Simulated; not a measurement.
# Tl4Na4, r2SCAN: a self-consistent calculation at fixed positions

Program: an electronic-structure code (development build), plane waves with its own PAW datasets. The cell is a slab in vacuum. It was generated, and needn't be a real material.

## Input

Lengths are in Å, energies in eV and positions fractional. Keys for the starting density, mixing and convergence are left out.

```yaml
crystal:
  lattice:
    - [5.355707, 0.0, 0.0]
    - [-0.012925, 7.538745, 0.0]
    - [0.0, 0.0, 19.82383364]
  atoms:
    - { symbol: Tl, position: [0.250582, 0.739782, 0.43104019] }
    - { symbol: Tl, position: [0.734523, 0.236712, 0.56198438] }
    - { symbol: Tl, position: [0.741967, 0.990788, 0.4287768] }
    - { symbol: Tl, position: [0.241165, 0.481501, 0.5712232] }
    - { symbol: Na, position: [0.259627, 0.257013, 0.43130933] }
    - { symbol: Na, position: [0.748594, 0.754478, 0.56326924] }
    - { symbol: Na, position: [0.732323, 0.492483, 0.42923935] }
    - { symbol: Na, position: [0.238764, 0.992759, 0.56356137] }
kpoints:
  mp_grid: { grid: [4, 3, 1], shift: [0.0, 0.0, 0.0] }
magnetization:
  spin_polarized: false
scf:
  occupations: { method: fermi_dirac, width: 0.0794 }
  lower_state_search: "off"
hamiltonian:
  pseudopotentials: { kind: paw }
  xc: r2scan
efield:
  axis: 3
  dipole_correction: true
basis:
  ecutwfc: 500
```

## Result

- Free energy: -51788.0698 eV per cell, -6473.5087 eV per atom (its zero depends on the PAW datasets)
- Energy extrapolated to zero smearing: -51788.0269 eV per cell
- Valence electrons: 88
- k-points at the start of the run: 7
- Spin: not polarised

Electrons near each atom are the smooth valence density's integral over a sphere (radii in Å: Tl 1.40, Na 1.40). The spheres may overlap, only waves up to 11 Å⁻¹ are summed, and the values aren't ionic charges.

| Atom | Electrons |
|---|---|
| Tl 1 | 11.25 |
| Tl 2 | 11.27 |
| Tl 3 | 11.26 |
| Tl 4 | 11.24 |
| Na 5 | 8.22 |
| Na 6 | 8.22 |
| Na 7 | 8.23 |
| Na 8 | 8.23 |

Long-wave Fourier components of the smooth valence density, as its integral over the cell times exp(-iG·r), in electrons:

| h k l | d, Å | Re | Im |
|---|---|---|---|
| 0 0 1 | 19.824 | -79.0 | -1.16 |
| 0 0 2 | 9.912 | 55.0 | 1.64 |
| 0 1 0 | 7.539 | 0.16 | -0.67 |
| 0 1 1 | 7.046 | 2.86 | -1.64 |
| 0 1 -1 | 7.046 | -3.48 | 2.99 |
| 0 0 3 | 6.608 | -22.9 | -1.11 |
| 0 1 2 | 6.000 | -4.46 | 2.81 |
| 0 1 -2 | 6.000 | 5.86 | -4.14 |
| 1 0 0 | 5.356 | -1.86 | -0.06 |
| 1 0 1 | 5.170 | 2.44 | 0.78 |
| 1 0 -1 | 5.170 | 0.91 | -0.95 |
| 0 1 3 | 4.969 | 4.26 | -2.38 |
| 0 1 -3 | 4.969 | -6.57 | 3.56 |
| 0 0 4 | 4.956 | -8.81 | -0.37 |

This state isn't known to be the ground state.
